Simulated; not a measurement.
# Os2La2Ge2, r2SCAN: a self-consistent calculation at fixed positions

Program: an electronic-structure code (development build), plane waves with its own PAW datasets. The cell is a known structure type with other elements put in, at an estimated volume. It was generated, and needn't be a real material.

## Input

Lengths are in Å, energies in eV and positions fractional. Keys for the starting density, mixing and convergence are left out.

```yaml
crystal:
  lattice:
    - [0.0, 4.164723, 0.0]
    - [5.657687, -2.082362, 0.0]
    - [-1.28892, 2.082362, -5.677049]
  atoms:
    - { symbol: Os, position: [0.19929, 0.80653, 0.40795] }
    - { symbol: Os, position: [0.80071, 0.19347, 0.59205] }
    - { symbol: La, position: [0.4405, 0.65864, 0.77764] }
    - { symbol: La, position: [0.5595, 0.34136, 0.22236] }
    - { symbol: Ge, position: [0.15497, 0.11527, 0.80533] }
    - { symbol: Ge, position: [0.84503, 0.88473, 0.19467] }
kpoints:
  mp_grid: { grid: [5, 3, 3], shift: [0.5, 0.0, 0.0] }
magnetization:
  spin_polarized: false
scf:
  occupations: { method: fermi_dirac }
  lower_state_search: "off"
hamiltonian:
  pseudopotentials: { kind: paw }
  xc: r2scan
basis:
  ecutwfc: 500
```

## Result

- Free energy: -43932.1337 eV per cell, -7322.0223 eV per atom (its zero depends on the PAW datasets)
- Energy extrapolated to zero smearing: -43932.0653 eV per cell
- Valence electrons: 82
- k-points at the start of the run: 23
- Spin: not polarised

Electrons near each atom are the smooth valence density's integral over a sphere (radii in Å: Os 1.40, La 1.40, Ge 1.40). The spheres may overlap, only waves up to 11 Å⁻¹ are summed, and the values aren't ionic charges.

| Atom | Electrons |
|---|---|
| Os 1 | 14.83 |
| Os 2 | 14.83 |
| La 3 | 8.21 |
| La 4 | 8.21 |
| Ge 5 | 13.27 |
| Ge 6 | 13.27 |

Long-wave Fourier components of the smooth valence density, as its integral over the cell times exp(-iG·r), in electrons:

| h k l | d, Å | Re | Im |
|---|---|---|---|
| 0 0 1 | 5.677 | -11.6 | 0.00 |
| 0 1 0 | 5.517 | 19.2 | 0.00 |
| 0 1 -1 | 4.484 | -18.6 | 0.00 |
| 1 0 0 | 3.777 | 8.95 | 0.00 |
| 1 -1 1 | 3.777 | 8.95 | 0.00 |
| 1 -1 0 | 3.600 | 5.85 | 0.00 |
| 1 0 1 | 3.600 | 5.85 | 0.00 |
| 0 1 1 | 3.580 | 13.9 | 0.00 |
| 0 0 2 | 2.838 | -14.4 | 0.00 |
| 1 0 -1 | 2.828 | -10.3 | 0.00 |
| 1 -1 2 | 2.828 | -10.3 | 0.00 |
| 0 1 -2 | 2.788 | 3.60 | 0.00 |
| 1 1 0 | 2.787 | 20.0 | 0.00 |
| 1 -2 1 | 2.787 | 20.0 | 0.00 |

This state isn't known to be the ground state.
